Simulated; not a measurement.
# ErN, r2SCAN with spin-orbit coupling: a self-consistent calculation at fixed positions

Program: an electronic-structure code (development build), plane waves with its own PAW datasets. The cell is a known structure type with other elements put in, then strained and with its atoms displaced. It was generated, and needn't be a real material.

## Input

Lengths are in Å, energies in eV and positions fractional. Keys for the starting density, mixing and convergence are left out.

```yaml
crystal:
  lattice:
    - [0.001285, 2.346054, 2.351958]
    - [2.34908, 0.002856, 2.350387]
    - [2.351203, 2.346606, 0.000733]
  atoms:
    - { symbol: Er, position: [0.968046, 0.967604, 0.032136], spin: 3, spin_axis: [0.05582, -0.86959, 0.49061] }
    - { symbol: "N", position: [0.573112, 0.459981, 0.458036] }
kpoints:
  mp_grid: { grid: [7, 7, 7], shift: [0.5, 0.0, 0.5] }
magnetization:
  noncollinear: true
  spin_orbit: true
scf:
  occupations: { method: gaussian, width: 0.109 }
hamiltonian:
  pseudopotentials: { kind: paw_fr }
  xc: r2scan
basis:
  ecutwfc: 500
```

## Result

- Free energy: -12466.0826 eV per cell, -6233.0413 eV per atom (its zero depends on the PAW datasets)
- Energy extrapolated to zero smearing: -12466.0826 eV per cell
- Valence electrons: 27
- k-points at the start of the run: 343
- Spin: spinor wavefunctions
- Total spin moment of the cell: about (0.2, -2.6, 1.4) μB

Electrons near each atom are the smooth valence density's integral over a sphere (radii in Å: Er 1.40, N 1.02). The spheres may overlap, only waves up to 11 Å⁻¹ are summed, and the values aren't ionic charges. The spin moments are the program's own, under a smooth weight round each atom that overlaps its neighbours', so an atom can show some of a neighbour's spin and they needn't add up to the total.

| Atom | Electrons | Spin moment (x, y, z), μB |
|---|---|---|
| Er 1 | 20.29 | 0.16, -2.48, 1.40 |
| N 2 | 5.03 | 0.01, -0.10, 0.06 |

Long-wave Fourier components of the smooth valence density, as the integral over the cell of the density times exp(-iG·r), in electrons:

| h k l | d, Å | Re | Im |
|---|---|---|---|
| 1 1 1 | 2.714 | 9.93 | 2.53 |
| 0 0 1 | 2.712 | 10.0 | -3.55 |
| 1 0 0 | 2.712 | 10.3 | 4.12 |
| 0 1 0 | 2.709 | 10.0 | 1.90 |
| 1 1 0 | 2.351 | 13.7 | 4.07 |
| 0 1 1 | 2.349 | 14.3 | 1.42 |
| 1 0 1 | 2.345 | 14.6 | -0.57 |
| 1 0 -1 | 1.662 | 8.22 | 2.13 |
| 1 2 1 | 1.661 | 8.44 | 3.48 |
| 2 1 1 | 1.661 | 8.43 | 2.51 |
| 1 1 2 | 1.661 | 9.08 | 0.43 |
| 0 1 -1 | 1.659 | 8.51 | 3.05 |
| 1 -1 0 | 1.659 | 8.82 | -0.92 |
| 2 2 1 | 1.418 | 4.03 | 3.51 |

This state isn't known to be the ground state. An open f shell has many self-consistent states, and a run often ends in a higher one.
